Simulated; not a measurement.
# Eu4I4Cl4, PBE +U: a self-consistent calculation at fixed positions

Program: an electronic-structure code (development build), plane waves with its own PAW datasets. The cell is a known structure type with other elements put in, at an estimated volume. It was generated, and needn't be a real material.

## Input

Lengths are in Å, energies in eV and positions fractional. Keys for the starting density, mixing and convergence are left out.

```yaml
crystal:
  lattice:
    - [8.278121, 0.0, 0.0]
    - [0.0, 4.687076, 0.0]
    - [0.0, 0.0, 9.688772]
  atoms:
    - { symbol: Eu, position: [0.72653, 0.75, 0.37198] }
    - { symbol: Eu, position: [0.77347, 0.25, 0.87198] }
    - { symbol: Eu, position: [0.22653, 0.75, 0.12802] }
    - { symbol: Eu, position: [0.27347, 0.25, 0.62802] }
    - { symbol: I, position: [0.02693, 0.25, 0.33271] }
    - { symbol: I, position: [0.47307, 0.75, 0.83271] }
    - { symbol: I, position: [0.52693, 0.25, 0.16729] }
    - { symbol: I, position: [0.97307, 0.75, 0.66729] }
    - { symbol: Cl, position: [0.6442, 0.25, 0.5642] }
    - { symbol: Cl, position: [0.8558, 0.75, 0.0642] }
    - { symbol: Cl, position: [0.1442, 0.25, 0.9358] }
    - { symbol: Cl, position: [0.3558, 0.75, 0.4358] }
kpoints:
  mp_grid: { grid: [2, 4, 2], shift: [0.0, 0.5, 0.5] }
magnetization:
  spin_polarized: false
scf:
  occupations: { method: fermi_dirac }
hamiltonian:
  pseudopotentials: { kind: paw }
  xc: pbe
  hubbard:
    projectors: all-electron-ortho-atomic
    sites: [{ species: I, l: p, u_eff: 6.55 }]
basis:
  ecutwfc: 420
```

## Result

- Free energy: -69423.9043 eV per cell, -5785.3254 eV per atom (its zero depends on the PAW datasets)
- Energy extrapolated to zero smearing: -69422.0308 eV per cell
- Valence electrons: 164
- k-points at the start of the run: 4
- Spin: not polarised

Electrons near each atom are the smooth valence density's integral over a sphere (radii in Å: Eu 1.40, I 1.40, Cl 1.28). The spheres may overlap, only waves up to 11 Å⁻¹ are summed, and the values aren't ionic charges.

| Atom | Electrons |
|---|---|
| Eu 1 | 14.67 |
| Eu 2 | 14.67 |
| Eu 3 | 14.67 |
| Eu 4 | 14.67 |
| I 5 | 15.27 |
| I 6 | 15.27 |
| I 7 | 15.27 |
| I 8 | 15.27 |
| Cl 9 | 6.22 |
| Cl 10 | 6.22 |
| Cl 11 | 6.22 |
| Cl 12 | 6.22 |

Eigenvalues of the Hubbard occupation matrices (for one spin):

- I 5 5p: 0.92 0.92 0.94
- I 6 5p: 0.92 0.92 0.94
- I 7 5p: 0.92 0.92 0.94
- I 8 5p: 0.92 0.92 0.94

Long-wave Fourier components of the smooth valence density, as its integral over the cell times exp(-iG·r), in electrons:

| h k l | d, Å | Re | Im |
|---|---|---|---|
| 1 0 1 | 6.294 | -9.73 | 0.00 |
| 1 0 -1 | 6.294 | -9.73 | 0.00 |
| 0 0 2 | 4.844 | -14.7 | 0.00 |
| 0 1 1 | 4.219 | -1.84 | 0.00 |
| 0 1 -1 | 4.219 | 1.84 | 0.00 |
| 1 0 2 | 4.181 | -29.2 | 0.00 |
| 1 0 -2 | 4.181 | 29.2 | 0.00 |
| 2 0 0 | 4.139 | -2.68 | 0.00 |
| 2 0 1 | 3.806 | -16.6 | 0.00 |
| 2 0 -1 | 3.806 | 16.6 | 0.00 |
| 1 1 1 | 3.759 | 22.1 | 0.00 |
| 1 1 -1 | 3.759 | 22.1 | 0.00 |
| 1 -1 1 | 3.759 | -22.1 | 0.00 |
| 1 -1 -1 | 3.759 | -22.1 | 0.00 |

This state isn't known to be the ground state.
